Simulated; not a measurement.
# S4Fe2K2, PBE: a self-consistent calculation at fixed positions

Program: an electronic-structure code (development build), plane waves with its own PAW datasets. The cell matches entry 1527168 of the Crystallography Open Database, at 1.022 times its volume per atom.

## Input

Lengths are in Å, energies in eV and positions fractional. Keys for the starting density, mixing and convergence are left out.

```yaml
crystal:
  lattice:
    - [3.550249, 5.680398, 0.0]
    - [3.550249, -5.680398, 0.0]
    - [2.081292, 0.0, -5.024685]
  atoms:
    - { symbol: S, position: [0.306, 0.084, 0.9] }
    - { symbol: S, position: [0.916, 0.694, 0.6] }
    - { symbol: S, position: [0.694, 0.916, 0.1] }
    - { symbol: S, position: [0.084, 0.306, 0.4] }
    - { symbol: Fe, position: [0.992, 0.008, 0.75] }
    - { symbol: Fe, position: [0.008, 0.992, 0.25] }
    - { symbol: K, position: [0.355, 0.645, 0.75] }
    - { symbol: K, position: [0.645, 0.355, 0.25] }
kpoints:
  mp_grid: { grid: [3, 3, 4], shift: [0.5, 0.5, 0.0] }
magnetization:
  spin_polarized: false
scf:
  occupations: { method: fermi_dirac }
  lower_state_search: "off"
hamiltonian:
  pseudopotentials: { kind: paw }
  xc: pbe
basis:
  ecutwfc: 420
```

## Result

- Free energy: -15650.2299 eV per cell, -1956.2787 eV per atom (its zero depends on the PAW datasets)
- Energy extrapolated to zero smearing: -15650.0853 eV per cell
- Valence electrons: 74
- k-points at the start of the run: 14
- Spin: not polarised

Electrons near each atom are the smooth valence density's integral over a sphere (radii in Å: S 1.32, Fe 1.40, K 1.40). The spheres may overlap, only waves up to 11 Å⁻¹ are summed, and the values aren't ionic charges.

| Atom | Electrons |
|---|---|
| S 1 | 5.31 |
| S 2 | 5.31 |
| S 3 | 5.31 |
| S 4 | 5.31 |
| Fe 5 | 15.93 |
| Fe 6 | 15.93 |
| K 7 | 7.81 |
| K 8 | 7.81 |

Long-wave Fourier components of the smooth valence density, as its integral over the cell times exp(-iG·r), in electrons:

| h k l | d, Å | Re | Im |
|---|---|---|---|
| 0 1 0 | 5.681 | 24.7 | 0.00 |
| 1 0 0 | 5.681 | 24.7 | 0.00 |
| 1 -1 0 | 5.680 | 28.3 | 0.00 |
| 0 1 1 | 4.594 | -2.96 | 0.00 |
| 1 0 1 | 4.594 | 2.96 | 0.00 |
| 1 -1 1 | 3.764 | -5.84 | 0.00 |
| 1 -1 -1 | 3.764 | 5.84 | 0.00 |
| 1 1 0 | 3.280 | 25.5 | 0.00 |
| 1 -2 0 | 3.280 | 31.4 | 0.00 |
| 2 -1 0 | 3.280 | 31.4 | 0.00 |
| 0 1 -1 | 3.265 | 14.8 | 0.00 |
| 1 0 -1 | 3.265 | -14.8 | 0.00 |
| 1 -2 -1 | 3.024 | 4.55 | 0.00 |
| 2 -1 1 | 3.024 | -4.55 | 0.00 |

This state isn't known to be the ground state.
